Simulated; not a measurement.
# Nd2Ru5Ga9, PBE: a self-consistent calculation at fixed positions

Program: an electronic-structure code (development build), plane waves with its own PAW datasets. The cell is a known structure type with other elements put in, then strained and with its atoms displaced. It was generated, and needn't be a real material.

## Input

Lengths are in Å, energies in eV and positions fractional. Keys for the starting density, mixing and convergence are left out.

```yaml
crystal:
  lattice:
    - [0.020025, 6.229424, -0.010252]
    - [6.222286, 0.020025, -0.001206]
    - [3.122479, 3.135969, -6.800706]
  atoms:
    - { symbol: Nd, position: [0.484383, 0.987864, 0.01204] }
    - { symbol: Nd, position: [0.010478, 0.477853, 0.984556] }
    - { symbol: Ru, position: [0.193149, 0.196578, 0.597671] }
    - { symbol: Ru, position: [0.75989, 0.808721, 0.394182] }
    - { symbol: Ru, position: [0.693175, 0.269143, 0.502394] }
    - { symbol: Ru, position: [0.265192, 0.746403, 0.49089] }
    - { symbol: Ru, position: [0.546701, 0.513534, 0.951464] }
    - { symbol: Ga, position: [0.418903, 0.454996, 0.696653] }
    - { symbol: Ga, position: [0.438318, 0.864758, 0.694877] }
    - { symbol: Ga, position: [0.870575, 0.88242, 0.737734] }
    - { symbol: Ga, position: [0.857711, 0.41374, 0.719223] }
    - { symbol: Ga, position: [0.561438, 0.125086, 0.295345] }
    - { symbol: Ga, position: [0.572021, 0.602739, 0.269844] }
    - { symbol: Ga, position: [0.112495, 0.525636, 0.290499] }
    - { symbol: Ga, position: [0.143141, 0.107058, 0.335878] }
    - { symbol: Ga, position: [0.988443, 0.947257, 0.004543] }
kpoints:
  mp_grid: { grid: [3, 3, 3], shift: [0.0, 0.0, 0.0] }
magnetization:
  spin_polarized: false
scf:
  occupations: { method: fermi_dirac }
  lower_state_search: "off"
hamiltonian:
  pseudopotentials: { kind: paw }
  xc: pbe
basis:
  ecutwfc: 420
```

## Result

- Free energy: -78103.9137 eV per cell, -4881.4946 eV per atom (its zero depends on the PAW datasets)
- Energy extrapolated to zero smearing: -78103.3162 eV per cell
- Valence electrons: 225
- k-points at the start of the run: 14
- Spin: not polarised

Electrons near each atom are the smooth valence density's integral over a sphere (radii in Å: Nd 1.40, Ru 1.40, Ga 1.40). The spheres may overlap, only waves up to 11 Å⁻¹ are summed, and the values aren't ionic charges.

| Atom | Electrons |
|---|---|
| Nd 1 | 11.72 |
| Nd 2 | 11.71 |
| Ru 3 | 15.24 |
| Ru 4 | 15.18 |
| Ru 5 | 15.25 |
| Ru 6 | 15.36 |
| Ru 7 | 15.17 |
| Ga 8 | 12.57 |
| Ga 9 | 12.42 |
| Ga 10 | 12.32 |
| Ga 11 | 12.30 |
| Ga 12 | 12.49 |
| Ga 13 | 12.40 |
| Ga 14 | 12.15 |
| Ga 15 | 12.39 |
| Ga 16 | 12.04 |

Long-wave Fourier components of the smooth valence density, as its integral over the cell times exp(-iG·r), in electrons:

| h k l | d, Å | Re | Im |
|---|---|---|---|
| 0 0 1 | 6.795 | -27.9 | 4.06 |
| 1 0 1 | 5.670 | 3.96 | 10.2 |
| 0 1 1 | 5.658 | -4.35 | 1.24 |
| 0 1 0 | 5.657 | -3.51 | 4.88 |
| 1 0 0 | 5.656 | -12.9 | 3.31 |
| 1 1 1 | 4.417 | 5.63 | 14.3 |
| 1 -1 0 | 4.388 | 8.12 | 1.50 |
| 1 1 2 | 3.707 | 11.2 | -2.69 |
| 1 1 0 | 3.699 | 3.65 | -7.34 |
| 1 -1 1 | 3.690 | 7.28 | 0.51 |
| 1 -1 -1 | 3.683 | 6.89 | -7.11 |
| 1 0 2 | 3.669 | -9.87 | -2.23 |
| 0 1 2 | 3.663 | -2.08 | -2.91 |
| 0 1 -1 | 3.662 | -9.24 | 12.4 |

This state isn't known to be the ground state.
